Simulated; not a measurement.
# Pt2Pd2, PBE with spin-orbit coupling: a self-consistent calculation at fixed positions

Program: an electronic-structure code (development build), plane waves with its own PAW datasets. The cell is a known structure type with other elements put in, at an estimated volume. It was generated, and needn't be a real material.

## Input

Lengths are in Å, energies in eV and positions fractional. Keys for the starting density, mixing and convergence are left out.

```yaml
crystal:
  lattice:
    - [3.23056988, 0.0, 0.0]
    - [1.61528494, -4.78389795, 0.0]
    - [0.0, 0.0, -4.05370106]
  atoms:
    - { symbol: Pt, position: [0.135, 0.73, 0.75] }
    - { symbol: Pt, position: [0.865, 0.27, 0.25] }
    - { symbol: Pd, position: [0.435, 0.13, 0.75], spin: 1, spin_axis: [0.0, 0.0, -1.0] }
    - { symbol: Pd, position: [0.565, 0.87, 0.25], spin: 1, spin_axis: [0.0, 0.0, -1.0] }
kpoints:
  mp_grid: { grid: [6, 4, 5], shift: [0.0, 0.0, 0.0] }
magnetization:
  noncollinear: true
  spin_orbit: true
scf:
  occupations: { method: fermi_dirac, width: 0.0826 }
hamiltonian:
  pseudopotentials: { kind: paw_fr }
  xc: pbe
basis:
  ecutwfc: 420
```

## Result

- Free energy: -39062.3531 eV per cell, -9765.5883 eV per atom (its zero depends on the PAW datasets)
- Energy extrapolated to zero smearing: -39062.2845 eV per cell
- Valence electrons: 72
- k-points at the start of the run: 42
- Spin: spinor wavefunctions, with every site's spin moment under 0.01 μB

Electrons near each atom are the smooth valence density's integral over a sphere (radii in Å: Pt 1.40, Pd 1.40). The spheres may overlap, only waves up to 11 Å⁻¹ are summed, and the values aren't ionic charges.

| Atom | Electrons |
|---|---|
| Pt 1 | 16.99 |
| Pt 2 | 16.99 |
| Pd 3 | 17.83 |
| Pd 4 | 17.83 |

Long-wave Fourier components of the smooth valence density, as its integral over the cell times exp(-iG·r), in electrons:

| h k l | d, Å | Re | Im |
|---|---|---|---|
| 0 1 0 | 4.784 | 16.8 | 0.00 |
| 0 1 1 | 3.093 | -4.74 | 0.00 |
| 0 1 -1 | 3.093 | 4.74 | 0.00 |
| 1 0 0 | 3.061 | -7.02 | 0.00 |
| 1 1 0 | 3.061 | -7.02 | 0.00 |
| 1 0 1 | 2.443 | 20.5 | 0.00 |
| 1 0 -1 | 2.443 | -20.5 | 0.00 |
| 1 1 1 | 2.443 | -20.5 | 0.00 |
| 1 1 -1 | 2.443 | 20.5 | 0.00 |
| 0 2 0 | 2.392 | -17.4 | 0.00 |
| 1 2 0 | 2.270 | -18.9 | 0.00 |
| 1 -1 0 | 2.270 | -18.9 | 0.00 |
| 0 2 1 | 2.060 | 18.6 | 0.00 |
| 0 2 -1 | 2.060 | -18.6 | 0.00 |

This state isn't known to be the ground state.
